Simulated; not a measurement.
# Mo, LDA: a self-consistent calculation at fixed positions

Program: an electronic-structure code (development build), plane waves with its own PAW datasets. The cell matches entry 9008474 of the Crystallography Open Database, at 0.986 times its volume per atom.

## Input

Lengths are in Å, energies in eV and positions fractional. Keys for the starting density, mixing and convergence are left out.

```yaml
crystal:
  lattice:
    - [0.0, 2.07035002, 2.07035002]
    - [2.07035002, 0.0, 2.07035002]
    - [2.07035002, 2.07035002, 0.0]
  atoms:
    - { symbol: Mo, position: [0.0, 0.0, 0.0] }
kpoints:
  mp_grid: { grid: [7, 7, 7], shift: [0.0, 0.0, 0.0] }
magnetization:
  spin_polarized: false
scf:
  occupations: { method: fermi_dirac }
  lower_state_search: "off"
hamiltonian:
  pseudopotentials: { kind: paw }
  xc: lda
basis:
  ecutwfc: 420
```

## Result

- Free energy: -4842.1624 eV per cell, -4842.1624 eV per atom (its zero depends on the PAW datasets)
- Energy extrapolated to zero smearing: -4842.1275 eV per cell
- Valence electrons: 14
- k-points at the start of the run: 20
- Spin: not polarised

Electrons near each atom are the smooth valence density's integral over a sphere (radii in Å: Mo 1.40). The spheres may overlap, only waves up to 11 Å⁻¹ are summed, and the values aren't ionic charges.

| Atom | Electrons |
|---|---|
| Mo 1 | 12.57 |

Long-wave Fourier components of the smooth valence density, as its integral over the cell times exp(-iG·r), in electrons:

| h k l | d, Å | Re | Im |
|---|---|---|---|
| 0 0 1 | 2.391 | 5.77 | 0.00 |
| 0 1 0 | 2.391 | 5.77 | 0.00 |
| 1 0 0 | 2.391 | 5.77 | 0.00 |
| 1 1 1 | 2.391 | 5.77 | 0.00 |
| 0 1 1 | 2.070 | 4.57 | 0.00 |
| 1 0 1 | 2.070 | 4.57 | 0.00 |
| 1 1 0 | 2.070 | 4.57 | 0.00 |
| 0 1 -1 | 1.464 | 2.10 | 0.00 |
| 1 0 -1 | 1.464 | 2.10 | 0.00 |
| 1 1 2 | 1.464 | 2.10 | 0.00 |
| 1 2 1 | 1.464 | 2.10 | 0.00 |
| 1 -1 0 | 1.464 | 2.10 | 0.00 |
| 2 1 1 | 1.464 | 2.10 | 0.00 |
| 0 1 2 | 1.248 | 1.07 | 0.00 |

This state isn't known to be the ground state.
